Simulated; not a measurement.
# Y, a composed functional: a self-consistent calculation at fixed positions

Program: an electronic-structure code (development build), plane waves with its own PAW datasets. The cell is a known structure type with other elements put in, then strained and with its atoms displaced. It was generated, and needn't be a real material.

## Input

Lengths are in Å, energies in eV and positions fractional. Keys for the starting density, mixing and convergence are left out.

```yaml
crystal:
  lattice:
    - [-0.079144, 2.38201, 2.258221]
    - [2.236353, -0.051307, 2.230384]
    - [2.26333, 2.381149, -0.078284]
  atoms:
    - { symbol: "Y", position: [0.092176, 0.908266, 0.949681] }
kpoints:
  mp_grid: { grid: [4, 4, 4], shift: [0, 0, 0] }
magnetization:
  spin_polarized: false
scf:
  occupations: { method: fermi_dirac }
hamiltonian:
  pseudopotentials: { kind: paw }
  xc:
    exchange: pbe
    correlation: pbe
    exx: { coeff: 0.289, omega: 0.169 }
basis:
  ecutwfc: 420
```

## Result

The hybrid ran on the mesh above. Its free energy and density were then corrected to a 7×7×7 mesh, by adding the change that a PBE run showed between the two meshes.

- Free energy: -3850.9871 eV per cell, -3850.9871 eV per atom (its zero depends on the PAW datasets)
- Valence electrons: 11
- k-points at the start of the run: 36
- Spin: not polarised

Electrons near each atom are the smooth valence density's integral over a sphere (radii in Å: Y 1.40). The spheres may overlap, only waves up to 11 Å⁻¹ are summed, and the values aren't ionic charges.

| Atom | Electrons |
|---|---|
| Y 1 | 9.09 |

Long-wave Fourier components of the smooth valence density, as its integral over the cell times exp(-iG·r), in electrons:

| h k l | d, Å | Re | Im |
|---|---|---|---|
| 1 0 0 | 2.727 | 3.86 | -2.53 |
| 0 0 1 | 2.726 | 4.38 | 1.43 |
| 0 1 0 | 2.679 | 3.78 | 2.45 |
| 1 1 1 | 2.603 | 4.13 | 1.34 |
| 1 0 1 | 2.406 | 3.78 | -1.02 |
| 0 1 1 | 2.287 | 2.29 | 2.84 |
| 1 1 0 | 2.281 | 3.64 | -0.01 |
| 1 -1 0 | 1.677 | 0.76 | -1.73 |
| 0 1 -1 | 1.674 | 1.81 | 0.48 |
| 1 0 -1 | 1.654 | 1.12 | -1.40 |
| 1 1 2 | 1.639 | 1.41 | 1.03 |
| 2 1 1 | 1.637 | 1.67 | -0.46 |
| 1 2 1 | 1.579 | 0.95 | 1.17 |
| 1 -1 1 | 1.449 | 0.71 | -0.79 |

This state isn't known to be the ground state.
